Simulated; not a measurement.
# Ir2Ti2O6, PBE: a self-consistent calculation at fixed positions

Program: an electronic-structure code (development build), plane waves with its own PAW datasets. The cell is a known structure type with other elements put in, then strained and with its atoms displaced. It was generated, and needn't be a real material.

## Input

Lengths are in Å, energies in eV and positions fractional. Keys for the starting density, mixing and convergence are left out.

```yaml
crystal:
  lattice:
    - [2.428263, -1.595101, -4.161491]
    - [-0.049159, 3.061432, -4.295031]
    - [3.18124, 1.503737, 4.16341]
  atoms:
    - { symbol: Ir, position: [0.350598, 0.359916, 0.066146], spin: 1.0 }
    - { symbol: Ir, position: [0.62016, 0.678015, 0.949391], spin: -1.0 }
    - { symbol: Ti, position: [0.140944, 0.130609, 0.424391], spin: 1.0 }
    - { symbol: Ti, position: [0.853706, 0.866146, 0.585526], spin: -1.0 }
    - { symbol: O, position: [0.565104, 0.931434, 0.756251] }
    - { symbol: O, position: [0.244053, 0.55792, 0.760377] }
    - { symbol: O, position: [0.94245, 0.242485, 0.743576] }
    - { symbol: O, position: [0.435122, 0.043015, 0.248564] }
    - { symbol: O, position: [0.748359, 0.442228, 0.248644] }
    - { symbol: O, position: [0.07289, 0.746093, 0.270264] }
kpoints:
  mp_grid: { grid: [4, 4, 4], shift: [0.5, 0.0, 0.5] }
magnetization:
  spin_polarized: true
scf:
  occupations: { method: cold, width: 0.0129 }
hamiltonian:
  pseudopotentials: { kind: paw }
  xc: pbe
basis:
  ecutwfc: 420
```

## Result

- Free energy: -32273.9130 eV per cell, -3227.3913 eV per atom (its zero depends on the PAW datasets)
- Energy extrapolated to zero smearing: -32273.9130 eV per cell
- Valence electrons: 94
- k-points at the start of the run: 32
- Spin: collinear
- Total spin moment of the cell: about -1.5 μB

Electrons near each atom are the smooth valence density's integral over a sphere (radii in Å: Ir 1.40, Ti 1.40, O 0.95). The spheres may overlap, only waves up to 11 Å⁻¹ are summed, and the values aren't ionic charges. The spin moments are the program's own, from other spheres that don't overlap.

| Atom | Electrons | Spin moment, μB |
|---|---|---|
| Ir 1 | 16.26 | -0.12 |
| Ir 2 | 16.38 | -0.12 |
| Ti 3 | 11.55 | -0.36 |
| Ti 4 | 11.53 | -0.35 |
| O 5 | 5.81 | 0.00 |
| O 6 | 5.72 | 0.00 |
| O 7 | 5.71 | 0.01 |
| O 8 | 5.79 | 0.00 |
| O 9 | 5.71 | 0.00 |
| O 10 | 5.76 | 0.01 |

Long-wave Fourier components of the smooth valence density, as its integral over the cell times exp(-iG·r), in electrons:

| h k l | d, Å | Re | Im |
|---|---|---|---|
| 0 0 1 | 4.641 | 8.10 | -0.67 |
| 0 1 0 | 4.370 | -1.51 | 2.56 |
| 1 0 0 | 4.285 | -5.53 | -1.80 |
| 1 1 -1 | 4.205 | -3.69 | 0.56 |
| 0 1 -1 | 3.878 | -12.0 | -0.21 |
| 1 1 0 | 3.792 | -11.6 | -0.69 |
| 1 0 -1 | 3.682 | -13.7 | -1.77 |
| 1 0 1 | 2.795 | -28.1 | -0.15 |
| 0 1 1 | 2.762 | -24.9 | 2.59 |
| 1 1 -2 | 2.708 | -23.3 | -1.60 |
| 1 2 -1 | 2.635 | 18.5 | -1.74 |
| 1 -1 0 | 2.634 | 17.7 | 4.32 |
| 2 1 -1 | 2.536 | 17.5 | 2.42 |
| 0 1 -2 | 2.401 | 0.69 | -0.54 |

This state isn't known to be the ground state.
